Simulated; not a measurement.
# Li4In4Se8, r2SCAN: a self-consistent calculation at fixed positions

Program: an electronic-structure code (development build), plane waves with its own PAW datasets. The cell is a known structure type with other elements put in, at an estimated volume. It was generated, and needn't be a real material.

## Input

Lengths are in Å, energies in eV and positions fractional. Keys for the starting density, mixing and convergence are left out.

```yaml
crystal:
  lattice:
    - [6.771413, 0.0, 0.0]
    - [0.0, 7.203386, 0.0]
    - [0.0, 0.0, 8.419813]
  atoms:
    - { symbol: Li, position: [0.5744, 0.0912, 0.3879] }
    - { symbol: Li, position: [0.5744, 0.5912, 0.1121] }
    - { symbol: Li, position: [0.0744, 0.9088, 0.6121] }
    - { symbol: Li, position: [0.0744, 0.4088, 0.8879] }
    - { symbol: In, position: [0.0625, 0.41946, 0.37442] }
    - { symbol: In, position: [0.0625, 0.91946, 0.12558] }
    - { symbol: In, position: [0.5625, 0.58054, 0.62558] }
    - { symbol: In, position: [0.5625, 0.08054, 0.87442] }
    - { symbol: Se, position: [0.1882, 0.5842, 0.1263] }
    - { symbol: Se, position: [0.1882, 0.0842, 0.3737] }
    - { symbol: Se, position: [0.6882, 0.4158, 0.8737] }
    - { symbol: Se, position: [0.6882, 0.9158, 0.6263] }
    - { symbol: Se, position: [0.6821, 0.4198, 0.3704] }
    - { symbol: Se, position: [0.6821, 0.9198, 0.1296] }
    - { symbol: Se, position: [0.1821, 0.5802, 0.6296] }
    - { symbol: Se, position: [0.1821, 0.0802, 0.8704] }
kpoints:
  mp_grid: { grid: [3, 3, 2], shift: [0.0, 0.5, 0.0] }
magnetization:
  spin_polarized: false
scf:
  occupations: { method: fermi_dirac }
  lower_state_search: "off"
hamiltonian:
  pseudopotentials: { kind: paw }
  xc: r2scan
basis:
  ecutwfc: 500
```

## Result

- Free energy: -67109.4457 eV per cell, -4194.3404 eV per atom (its zero depends on the PAW datasets)
- Energy extrapolated to zero smearing: -67109.4457 eV per cell
- Valence electrons: 192
- k-points at the start of the run: 8
- Spin: not polarised

Electrons near each atom are the smooth valence density's integral over a sphere (radii in Å: Li 1.40, In 1.40, Se 1.40). The spheres may overlap, only waves up to 11 Å⁻¹ are summed, and the values aren't ionic charges.

| Atom | Electrons |
|---|---|
| Li 1 | 2.80 |
| Li 2 | 2.80 |
| Li 3 | 2.80 |
| Li 4 | 2.80 |
| In 5 | 11.54 |
| In 6 | 11.54 |
| In 7 | 11.54 |
| In 8 | 11.54 |
| Se 9 | 15.16 |
| Se 10 | 15.16 |
| Se 11 | 15.16 |
| Se 12 | 15.16 |
| Se 13 | 15.15 |
| Se 14 | 15.15 |
| Se 15 | 15.15 |
| Se 16 | 15.15 |

Long-wave Fourier components of the smooth valence density, as its integral over the cell times exp(-iG·r), in electrons:

| h k l | d, Å | Re | Im |
|---|---|---|---|
| 0 1 1 | 5.474 | 19.7 | 0.00 |
| 0 1 -1 | 5.474 | 19.7 | 0.00 |
| 1 0 1 | 5.277 | -8.45 | -20.1 |
| 1 0 -1 | 5.277 | 8.45 | 20.1 |
| 1 1 1 | 4.257 | 4.59 | 8.65 |
| 1 1 -1 | 4.257 | 4.59 | 8.65 |
| 1 -1 1 | 4.257 | -4.59 | -8.65 |
| 1 -1 -1 | 4.257 | -4.59 | -8.65 |
| 0 0 2 | 4.210 | -2.74 | 0.00 |
| 0 1 2 | 3.635 | 69.4 | 0.00 |
| 0 1 -2 | 3.635 | -69.4 | 0.00 |
| 0 2 0 | 3.602 | 71.4 | 0.00 |
| 2 0 0 | 3.386 | -36.6 | -98.2 |
| 0 2 1 | 3.311 | 14.4 | 0.00 |

This state isn't known to be the ground state.
